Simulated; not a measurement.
# MnInNi2, r2SCAN: a self-consistent calculation at fixed positions

Program: an electronic-structure code (development build), plane waves with its own PAW datasets. The cell is disordered. It was generated, and needn't be a real material.

## Input

Lengths are in Å, energies in eV and positions fractional. Keys for the starting density, mixing and convergence are left out.

```yaml
crystal:
  lattice:
    - [3.251407, 0.327131, -0.982462]
    - [-0.282776, 3.977007, 0.060849]
    - [1.039513, 1.463466, 4.314905]
  atoms:
    - { symbol: Mn, position: [0.138435, 0.940671, 0.686403] }
    - { symbol: In, position: [0.083264, 0.742922, 0.236349] }
    - { symbol: Ni, position: [0.607771, 0.272433, 0.336271] }
    - { symbol: Ni, position: [0.635069, 0.306464, 0.832052] }
kpoints:
  mp_grid: { grid: [5, 5, 4], shift: [0.0, 0.5, 0.5] }
magnetization:
  spin_polarized: false
scf:
  occupations: { method: gaussian, width: 0.0487 }
  lower_state_search: "off"
hamiltonian:
  pseudopotentials: { kind: paw }
  xc: r2scan
basis:
  ecutwfc: 500
```

## Result

- Free energy: -21202.6031 eV per cell, -5300.6508 eV per atom (its zero depends on the PAW datasets)
- Energy extrapolated to zero smearing: -21202.5990 eV per cell
- Valence electrons: 64
- k-points at the start of the run: 50
- Spin: not polarised

Electrons near each atom are the smooth valence density's integral over a sphere (radii in Å: Mn 1.40, In 1.40, Ni 1.38). The spheres may overlap, only waves up to 11 Å⁻¹ are summed, and the values aren't ionic charges.

| Atom | Electrons |
|---|---|
| Mn 1 | 14.58 |
| In 2 | 11.76 |
| Ni 3 | 17.87 |
| Ni 4 | 17.55 |

Long-wave Fourier components of the smooth valence density, as its integral over the cell times exp(-iG·r), in electrons:

| h k l | d, Å | Re | Im |
|---|---|---|---|
| 0 0 1 | 4.440 | -4.39 | 1.92 |
| 0 1 0 | 3.788 | 3.29 | -15.6 |
| 0 1 1 | 3.463 | -1.34 | 7.28 |
| 1 0 0 | 3.409 | -6.26 | 7.12 |
| 1 0 -1 | 2.748 | -2.85 | 2.18 |
| 1 0 1 | 2.662 | 0.99 | 4.19 |
| 1 1 0 | 2.576 | 32.1 | 14.4 |
| 0 1 -1 | 2.520 | -7.43 | -6.09 |
| 1 -1 0 | 2.494 | -12.6 | -35.3 |
| 1 1 1 | 2.435 | 10.8 | 6.67 |
| 1 -1 -1 | 2.424 | -4.03 | -3.22 |
| 0 1 2 | 2.244 | 20.0 | -6.95 |
| 0 0 2 | 2.220 | -22.1 | 13.0 |
| 1 1 -1 | 2.067 | -12.3 | -6.06 |

This state isn't known to be the ground state.
